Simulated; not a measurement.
# MoO2, r2SCAN: a self-consistent calculation at fixed positions

Program: an electronic-structure code (development build), plane waves with its own PAW datasets. The cell is a known structure type with other elements put in, then strained and with its atoms displaced. It was generated, and needn't be a real material.

## Input

Lengths are in Å, energies in eV and positions fractional. Keys for the starting density, mixing and convergence are left out.

```yaml
crystal:
  lattice:
    - [0.009159, 2.310512, 2.257985]
    - [2.31107, 0.010555, 2.256588]
    - [2.297214, 2.295259, 0.024412]
  atoms:
    - { symbol: Mo, position: [0.002343, 0.021211, 0.946632] }
    - { symbol: O, position: [0.304974, 0.202191, 0.267625] }
    - { symbol: O, position: [0.807714, 0.703885, 0.731921] }
kpoints:
  mp_grid: { grid: [7, 7, 7], shift: [0.0, 0.0, 0.0] }
magnetization:
  spin_polarized: false
scf:
  occupations: { method: fermi_dirac }
  lower_state_search: "off"
hamiltonian:
  pseudopotentials: { kind: paw }
  xc: r2scan
basis:
  ecutwfc: 500
```

## Result

- Free energy: -6102.4458 eV per cell, -2034.1486 eV per atom (its zero depends on the PAW datasets)
- Energy extrapolated to zero smearing: -6102.4288 eV per cell
- Valence electrons: 26
- k-points at the start of the run: 172
- Spin: not polarised

Electrons near each atom are the smooth valence density's integral over a sphere (radii in Å: Mo 1.40, O 0.95). The spheres may overlap, only waves up to 11 Å⁻¹ are summed, and the values aren't ionic charges.

| Atom | Electrons |
|---|---|
| Mo 1 | 14.53 |
| O 2 | 6.13 |
| O 3 | 6.10 |

Long-wave Fourier components of the smooth valence density, as the integral over the cell of the density times exp(-iG·r), in electrons:

| h k l | d, Å | Re | Im |
|---|---|---|---|
| 1 1 1 | 2.650 | 7.42 | 1.21 |
| 1 0 0 | 2.636 | 6.74 | -0.12 |
| 0 1 0 | 2.634 | 6.65 | -0.86 |
| 0 0 1 | 2.612 | 5.32 | 2.17 |
| 0 1 1 | 2.300 | -1.45 | -1.01 |
| 1 0 1 | 2.297 | -1.53 | 4.32 |
| 1 1 0 | 2.245 | -1.78 | -0.38 |
| 1 -1 0 | 1.627 | 6.33 | -2.39 |
| 1 1 2 | 1.623 | 6.75 | 1.12 |
| 2 1 1 | 1.615 | 6.70 | -1.31 |
| 1 2 1 | 1.615 | 6.98 | 1.19 |
| 1 0 -1 | 1.598 | 6.48 | -2.38 |
| 0 1 -1 | 1.597 | 6.42 | 0.09 |
| 1 2 2 | 1.388 | 0.95 | 0.48 |

This state isn't known to be the ground state.
